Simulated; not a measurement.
# AlHf7O16, PBE +U: a self-consistent calculation at fixed positions

Program: an electronic-structure code (development build), plane waves with its own PAW datasets. The cell is a crystal's, with a point defect. It was generated, and needn't be a real material.

## Input

Lengths are in Å, energies in eV and positions fractional. Keys for the starting density, mixing and convergence are left out.

```yaml
crystal:
  lattice:
    - [0.0, 5.15312497, 5.15312497]
    - [5.15312497, 0.0, 5.15312497]
    - [5.15312497, 5.15312497, 0.0]
  atoms:
    - { symbol: Al, position: [0.995052064, 0.014843809, 0.995052064] }
    - { symbol: Hf, position: [0.0, 0.0, 0.5] }
    - { symbol: Hf, position: [0.994763738, 0.495641703, 0.994763738] }
    - { symbol: Hf, position: [0.994763738, 0.495641703, 0.514830821] }
    - { symbol: Hf, position: [0.5, 0.0, 0.0] }
    - { symbol: Hf, position: [0.5, 0.0, 0.5] }
    - { symbol: Hf, position: [0.514830821, 0.495641703, 0.994763738] }
    - { symbol: Hf, position: [0.5, 0.5, 0.5] }
    - { symbol: O, position: [0.130468937, 0.130468937, 0.130468937] }
    - { symbol: O, position: [0.130468937, 0.130468937, 0.608593188] }
    - { symbol: O, position: [0.130468937, 0.608593188, 0.130468937], spin: 1.0 }
    - { symbol: O, position: [0.125, 0.625, 0.625] }
    - { symbol: O, position: [0.608593188, 0.130468937, 0.130468937] }
    - { symbol: O, position: [0.625, 0.125, 0.625] }
    - { symbol: O, position: [0.625, 0.625, 0.125] }
    - { symbol: O, position: [0.625, 0.625, 0.625] }
    - { symbol: O, position: [0.375, 0.375, 0.375] }
    - { symbol: O, position: [0.375, 0.375, 0.875] }
    - { symbol: O, position: [0.375, 0.875, 0.375] }
    - { symbol: O, position: [0.391406812, 0.869531063, 0.869531063] }
    - { symbol: O, position: [0.875, 0.375, 0.375] }
    - { symbol: O, position: [0.869531063, 0.391406812, 0.869531063] }
    - { symbol: O, position: [0.869531063, 0.869531063, 0.391406812] }
    - { symbol: O, position: [0.869531063, 0.869531063, 0.869531063] }
kpoints:
  mp_grid: { grid: [3, 3, 3], shift: [0.0, 0.0, 0.0] }
magnetization:
  spin_polarized: true
scf:
  occupations: { method: fermi_dirac, width: 0.0225 }
hamiltonian:
  pseudopotentials: { kind: paw }
  xc: pbe
  hubbard:
    projectors: all-electron-ortho-atomic
    sites: [{ species: O, l: p, u_eff: 6.8 }]
basis:
  ecutwfc: 420
```

## Result

- Free energy: -119657.0914 eV per cell, -4985.7121 eV per atom (its zero depends on the PAW datasets)
- Energy extrapolated to zero smearing: -119657.0914 eV per cell
- Valence electrons: 281
- k-points at the start of the run: 6
- Spin: collinear

Electrons near each atom are the smooth valence density's integral over a sphere (radii in Å: Al 1.40, Hf 1.40, O 0.95). The spheres may overlap, only waves up to 11 Å⁻¹ are summed, and the values aren't ionic charges. The spin moments are the program's own, from other spheres that don't overlap.

| Atom | Electrons | Spin moment, μB |
|---|---|---|
| Al 1 | 1.51 | -0.01 |
| Hf 2 | 23.87 | 0.00 |
| Hf 3 | 23.90 | 0.00 |
| Hf 4 | 23.90 | 0.00 |
| Hf 5 | 23.87 | 0.00 |
| Hf 6 | 23.87 | 0.00 |
| Hf 7 | 23.90 | 0.00 |
| Hf 8 | 23.82 | 0.00 |
| O 9 | 5.85 | 0.00 |
| O 10 | 5.85 | 0.00 |
| O 11 | 5.58 | 0.77 |
| O 12 | 5.89 | 0.00 |
| O 13 | 5.85 | 0.00 |
| O 14 | 5.88 | 0.02 |
| O 15 | 5.89 | 0.00 |
| O 16 | 5.89 | 0.00 |
| O 17 | 5.86 | 0.03 |
| O 18 | 5.86 | 0.03 |
| O 19 | 5.88 | 0.00 |
| O 20 | 5.83 | 0.05 |
| O 21 | 5.86 | 0.03 |
| O 22 | 5.92 | 0.00 |
| O 23 | 5.83 | 0.05 |
| O 24 | 5.83 | 0.05 |

Long-wave Fourier components of the smooth valence density, as its integral over the cell times exp(-iG·r), in electrons:

| h k l | d, Å | Re | Im |
|---|---|---|---|
| 0 1 0 | 5.950 | -22.5 | -2.11 |
| 1 0 0 | 5.950 | -22.8 | 3.75 |
| 1 1 1 | 5.950 | -22.8 | -3.75 |
| 0 0 1 | 5.950 | -22.8 | 3.75 |
| 0 1 1 | 5.153 | -23.5 | -4.33 |
| 1 0 1 | 5.153 | -23.5 | 4.33 |
| 1 1 0 | 5.153 | -23.5 | -4.33 |
| 1 2 1 | 3.644 | -18.2 | 2.44 |
| 1 -1 0 | 3.644 | -18.2 | -2.44 |
| 2 1 1 | 3.644 | -18.3 | 0.00 |
| 0 1 -1 | 3.644 | -18.2 | 2.44 |
| 1 0 -1 | 3.644 | -18.3 | 0.00 |
| 1 1 2 | 3.644 | -18.3 | 0.00 |
| 0 2 1 | 3.107 | -17.6 | 3.79 |

This state isn't known to be the ground state.
